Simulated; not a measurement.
# Bi4I4S4, PBE: a self-consistent calculation at fixed positions

Program: an electronic-structure code (development build), plane waves with its own PAW datasets. The cell is strained, with displaced atoms. It was generated, and needn't be a real material.

## Input

Lengths are in Å, energies in eV and positions fractional. Keys for the starting density, mixing and convergence are left out.

```yaml
crystal:
  lattice:
    - [8.308466, 0.0098, 0.003244]
    - [0.011757, 10.111528, 0.065687]
    - [0.001588, 0.026792, 4.141574]
  atoms:
    - { symbol: Bi, position: [0.131207, 0.14816, 0.238603] }
    - { symbol: Bi, position: [0.860511, 0.884476, 0.738877] }
    - { symbol: Bi, position: [0.603792, 0.377652, 0.243499] }
    - { symbol: Bi, position: [0.384961, 0.635303, 0.663439] }
    - { symbol: I, position: [0.48718, 0.814267, 0.251854] }
    - { symbol: I, position: [0.511587, 0.189657, 0.713188] }
    - { symbol: I, position: [0.956254, 0.670194, 0.228179] }
    - { symbol: I, position: [0.028245, 0.327563, 0.805821] }
    - { symbol: S, position: [0.797775, 0.034457, 0.253427] }
    - { symbol: S, position: [0.168922, 0.975484, 0.69379] }
    - { symbol: S, position: [0.33791, 0.469346, 0.224486] }
    - { symbol: S, position: [0.688751, 0.533228, 0.729651] }
kpoints:
  mp_grid: { grid: [2, 2, 4], shift: [0.5, 0.5, 0.5] }
magnetization:
  spin_polarized: false
scf:
  occupations: { method: fermi_dirac }
  lower_state_search: "off"
hamiltonian:
  pseudopotentials: { kind: paw }
  xc: pbe
basis:
  ecutwfc: 420
```

## Result

- Free energy: -83246.9426 eV per cell, -6937.2452 eV per atom (its zero depends on the PAW datasets)
- Energy extrapolated to zero smearing: -83246.9416 eV per cell
- Valence electrons: 152
- k-points at the start of the run: 8
- Spin: not polarised

Electrons near each atom are the smooth valence density's integral over a sphere (radii in Å: Bi 1.40, I 1.40, S 1.32). The spheres may overlap, only waves up to 11 Å⁻¹ are summed, and the values aren't ionic charges.

| Atom | Electrons |
|---|---|
| Bi 1 | 12.72 |
| Bi 2 | 12.71 |
| Bi 3 | 12.88 |
| Bi 4 | 12.83 |
| I 5 | 15.20 |
| I 6 | 15.16 |
| I 7 | 15.11 |
| I 8 | 15.19 |
| S 9 | 5.29 |
| S 10 | 5.27 |
| S 11 | 5.46 |
| S 12 | 5.28 |

Long-wave Fourier components of the smooth valence density, as its integral over the cell times exp(-iG·r), in electrons:

| h k l | d, Å | Re | Im |
|---|---|---|---|
| 0 1 0 | 10.111 | -3.44 | -1.63 |
| 1 0 0 | 8.308 | -4.35 | 1.98 |
| 1 1 0 | 6.427 | 1.73 | -0.71 |
| 1 -1 0 | 6.412 | 13.9 | 2.51 |
| 0 2 0 | 5.055 | -21.1 | 0.05 |
| 1 2 0 | 4.323 | -13.4 | 2.88 |
| 1 -2 0 | 4.314 | 20.3 | 5.28 |
| 2 0 0 | 4.154 | 39.1 | 2.18 |
| 0 0 1 | 4.141 | -3.15 | -2.69 |
| 0 1 1 | 3.850 | 10.4 | -2.40 |
| 2 1 0 | 3.846 | -44.9 | -3.36 |
| 2 -1 0 | 3.839 | 32.3 | 1.44 |
| 0 1 -1 | 3.815 | -15.1 | -7.98 |
| 1 0 1 | 3.708 | 11.5 | 4.20 |

This state isn't known to be the ground state.
